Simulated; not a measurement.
# Si4U2, PBE: a self-consistent calculation at fixed positions

Program: an electronic-structure code (development build), plane waves with its own PAW datasets. The cell matches entry 1539846 of the Crystallography Open Database, at 1.026 times its volume per atom.

## Input

Lengths are in Å, energies in eV and positions fractional. Keys for the starting density, mixing and convergence are left out.

```yaml
crystal:
  lattice:
    - [1.93601278, 3.35327097, 0.0]
    - [5.80803835, -3.35327097, 0.0]
    - [0.0, 0.0, 4.7606045]
  atoms:
    - { symbol: Si, position: [0.0, 0.3333, 0.5] }
    - { symbol: Si, position: [0.5, 0.8333, 0.5] }
    - { symbol: Si, position: [0.49995, 0.16665, 0.5] }
    - { symbol: Si, position: [0.99995, 0.66665, 0.5] }
    - { symbol: U, position: [0.0, 0.0, 0.0] }
    - { symbol: U, position: [0.5, 0.5, 0.0] }
kpoints:
  mp_grid: { grid: [5, 3, 4], shift: [0.0, 0.5, 0.0] }
magnetization:
  spin_polarized: true
scf:
  occupations: { method: methfessel_paxton, width: 0.0536 }
hamiltonian:
  pseudopotentials: { kind: paw }
  xc: pbe
basis:
  ecutwfc: 420
```

## Result

- Free energy: -30724.3848 eV per cell, -5120.7308 eV per atom (its zero depends on the PAW datasets)
- Energy extrapolated to zero smearing: -30724.3847 eV per cell
- Valence electrons: 44
- k-points at the start of the run: 24
- Spin: collinear
- Total spin moment of the cell: about 4.9 μB

Electrons near each atom are the smooth valence density's integral over a sphere (radii in Å: Si 1.40, U 1.40). The spheres may overlap, only waves up to 11 Å⁻¹ are summed, and the values aren't ionic charges. The spin moments are the program's own, from other spheres that don't overlap.

| Atom | Electrons | Spin moment, μB |
|---|---|---|
| Si 1 | 3.79 | -0.02 |
| Si 2 | 3.79 | -0.02 |
| Si 3 | 3.79 | -0.02 |
| Si 4 | 3.79 | -0.02 |
| U 5 | 10.83 | 2.19 |
| U 6 | 10.83 | 2.19 |

Long-wave Fourier components of the smooth valence density, as the integral over the cell of the density times exp(-iG·r), in electrons:

| h k l | d, Å | Re | Im |
|---|---|---|---|
| 0 0 1 | 4.761 | 8.99 | 0.00 |
| 0 2 0 | 3.353 | 9.97 | 0.00 |
| 1 1 0 | 3.353 | 9.97 | 0.00 |
| 1 -1 0 | 3.353 | 9.97 | 0.00 |
| 0 2 1 | 2.741 | 10.9 | 0.00 |
| 0 2 -1 | 2.741 | 10.9 | 0.00 |
| 1 1 1 | 2.741 | 10.9 | 0.00 |
| 1 1 -1 | 2.741 | 10.9 | 0.00 |
| 1 -1 1 | 2.741 | 10.9 | 0.00 |
| 1 -1 -1 | 2.741 | 10.9 | 0.00 |
| 0 0 2 | 2.380 | 8.55 | 0.00 |
| 0 2 2 | 1.941 | 3.89 | 0.00 |
| 0 2 -2 | 1.941 | 3.89 | 0.00 |
| 1 1 2 | 1.941 | 3.88 | 0.00 |

This state isn't known to be the ground state. An open f shell has many self-consistent states, and a run often ends in a higher one.
